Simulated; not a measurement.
# Ru4As8, r2SCAN: a self-consistent calculation at fixed positions

Program: an electronic-structure code (development build), plane waves with its own PAW datasets. The cell is a known structure type with other elements put in, at an estimated volume. It was generated, and needn't be a real material.

## Input

Lengths are in Å, energies in eV and positions fractional. Keys for the starting density, mixing and convergence are left out.

```yaml
crystal:
  lattice:
    - [5.644415, 0.0, 0.0]
    - [0.0, 5.644415, 0.0]
    - [0.0, 0.0, 5.644415]
  atoms:
    - { symbol: Ru, position: [0.0, 0.0, 0.0] }
    - { symbol: Ru, position: [0.5, 0.0, 0.5] }
    - { symbol: Ru, position: [0.5, 0.5, 0.0] }
    - { symbol: Ru, position: [0.0, 0.5, 0.5] }
    - { symbol: As, position: [0.38, 0.38, 0.38] }
    - { symbol: As, position: [0.12, 0.62, 0.88] }
    - { symbol: As, position: [0.88, 0.12, 0.62] }
    - { symbol: As, position: [0.62, 0.88, 0.12] }
    - { symbol: As, position: [0.62, 0.62, 0.62] }
    - { symbol: As, position: [0.88, 0.38, 0.12] }
    - { symbol: As, position: [0.12, 0.88, 0.38] }
    - { symbol: As, position: [0.38, 0.12, 0.88] }
kpoints:
  mp_grid: { grid: [3, 3, 3], shift: [0.5, 0.5, 0.5] }
magnetization:
  spin_polarized: false
scf:
  occupations: { method: fermi_dirac }
  lower_state_search: "off"
hamiltonian:
  pseudopotentials: { kind: paw }
  xc: r2scan
basis:
  ecutwfc: 500
```

## Result

- Free energy: -62476.7409 eV per cell, -5206.3951 eV per atom (its zero depends on the PAW datasets)
- Energy extrapolated to zero smearing: -62476.5940 eV per cell
- Valence electrons: 184
- k-points at the start of the run: 4
- Spin: not polarised

Electrons near each atom are the smooth valence density's integral over a sphere (radii in Å: Ru 1.40, As 1.40). The spheres may overlap, only waves up to 11 Å⁻¹ are summed, and the values aren't ionic charges.

| Atom | Electrons |
|---|---|
| Ru 1 | 15.97 |
| Ru 2 | 15.97 |
| Ru 3 | 15.97 |
| Ru 4 | 15.97 |
| As 5 | 14.65 |
| As 6 | 14.65 |
| As 7 | 14.65 |
| As 8 | 14.65 |
| As 9 | 14.65 |
| As 10 | 14.65 |
| As 11 | 14.65 |
| As 12 | 14.65 |

Long-wave Fourier components of the smooth valence density, as the integral over the cell of the density times exp(-iG·r), in electrons:

| h k l | d, Å | Re | Im |
|---|---|---|---|
| 1 1 1 | 3.259 | 9.01 | 0.00 |
| 1 1 -1 | 3.259 | 9.01 | 0.00 |
| 1 -1 1 | 3.259 | 9.01 | 0.00 |
| 1 -1 -1 | 3.259 | 9.01 | 0.00 |
| 0 0 2 | 2.822 | 41.6 | 0.00 |
| 0 2 0 | 2.822 | 41.6 | 0.00 |
| 2 0 0 | 2.822 | 41.6 | 0.00 |
| 0 2 1 | 2.524 | 48.4 | 0.00 |
| 0 2 -1 | 2.524 | -48.4 | 0.00 |
| 1 0 2 | 2.524 | 48.4 | 0.00 |
| 1 0 -2 | 2.524 | -48.4 | 0.00 |
| 2 1 0 | 2.524 | 48.4 | 0.00 |
| 2 -1 0 | 2.524 | -48.4 | 0.00 |
| 1 1 2 | 2.304 | -32.6 | 0.00 |

This state isn't known to be the ground state.
